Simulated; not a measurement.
# YS2Rb, HSE06: a self-consistent calculation at fixed positions

Program: an electronic-structure code (development build), plane waves with its own PAW datasets. The cell is a known structure type with other elements put in, then strained and with its atoms displaced. It was generated, and needn't be a real material.

## Input

Lengths are in Å, energies in eV and positions fractional. Keys for the starting density, mixing and convergence are left out.

```yaml
crystal:
  lattice:
    - [1.908477, 3.461516, 0.058431]
    - [-2.110675, 3.578255, 0.024838]
    - [0.130517, -2.256261, 7.653597]
  atoms:
    - { symbol: "Y", position: [0.496184, 0.508472, 0.47531] }
    - { symbol: S, position: [0.294228, 0.247479, 0.702005] }
    - { symbol: S, position: [0.792043, 0.75649, 0.31964] }
    - { symbol: Rb, position: [0.020793, 0.002466, 0.994888] }
kpoints:
  mp_grid: { grid: [3, 3, 1], shift: [0, 0, 0] }
magnetization:
  spin_polarized: false
scf:
  occupations: { method: fermi_dirac }
hamiltonian:
  pseudopotentials: { kind: paw }
  xc: hse06
basis:
  ecutwfc: 420
```

## Result

The hybrid ran on the mesh above. Its free energy and density were then corrected to a 5×5×3 mesh, by adding the change that a PBE run showed between the two meshes.

- Free energy: -8933.6347 eV per cell, -2233.4087 eV per atom (its zero depends on the PAW datasets)
- Valence electrons: 32
- k-points at the start of the run: 5
- Spin: not polarised

Electrons near each atom are the smooth valence density's integral over a sphere (radii in Å: Y 1.40, S 1.32, Rb 1.40). The spheres may overlap, only waves up to 11 Å⁻¹ are summed, and the values aren't ionic charges.

| Atom | Electrons |
|---|---|
| Y 1 | 8.83 |
| S 2 | 5.34 |
| S 3 | 5.52 |
| Rb 4 | 7.48 |

Long-wave Fourier components of the smooth valence density, as the integral over the cell of the density times exp(-iG·r), in electrons:

| h k l | d, Å | Re | Im |
|---|---|---|---|
| 0 0 1 | 7.679 | -5.56 | -0.83 |
| 0 0 2 | 3.839 | 6.04 | 3.10 |
| 0 1 0 | 3.532 | -0.90 | 0.27 |
| 1 1 -1 | 3.462 | 1.25 | -0.30 |
| 0 1 -1 | 3.418 | 4.42 | -1.81 |
| 1 1 0 | 3.385 | 4.34 | 0.96 |
| 1 0 0 | 3.378 | -1.10 | -0.75 |
| 1 0 -1 | 3.239 | 4.57 | -0.31 |
| 0 1 1 | 3.034 | 14.6 | 0.17 |
| 1 1 -2 | 2.968 | 12.8 | -3.11 |
| 1 0 1 | 2.964 | 13.8 | -1.19 |
| 0 1 -2 | 2.829 | 2.44 | 1.83 |
| 1 1 1 | 2.828 | 0.73 | -1.70 |
| 1 0 -2 | 2.702 | 2.02 | 0.19 |

This state isn't known to be the ground state.
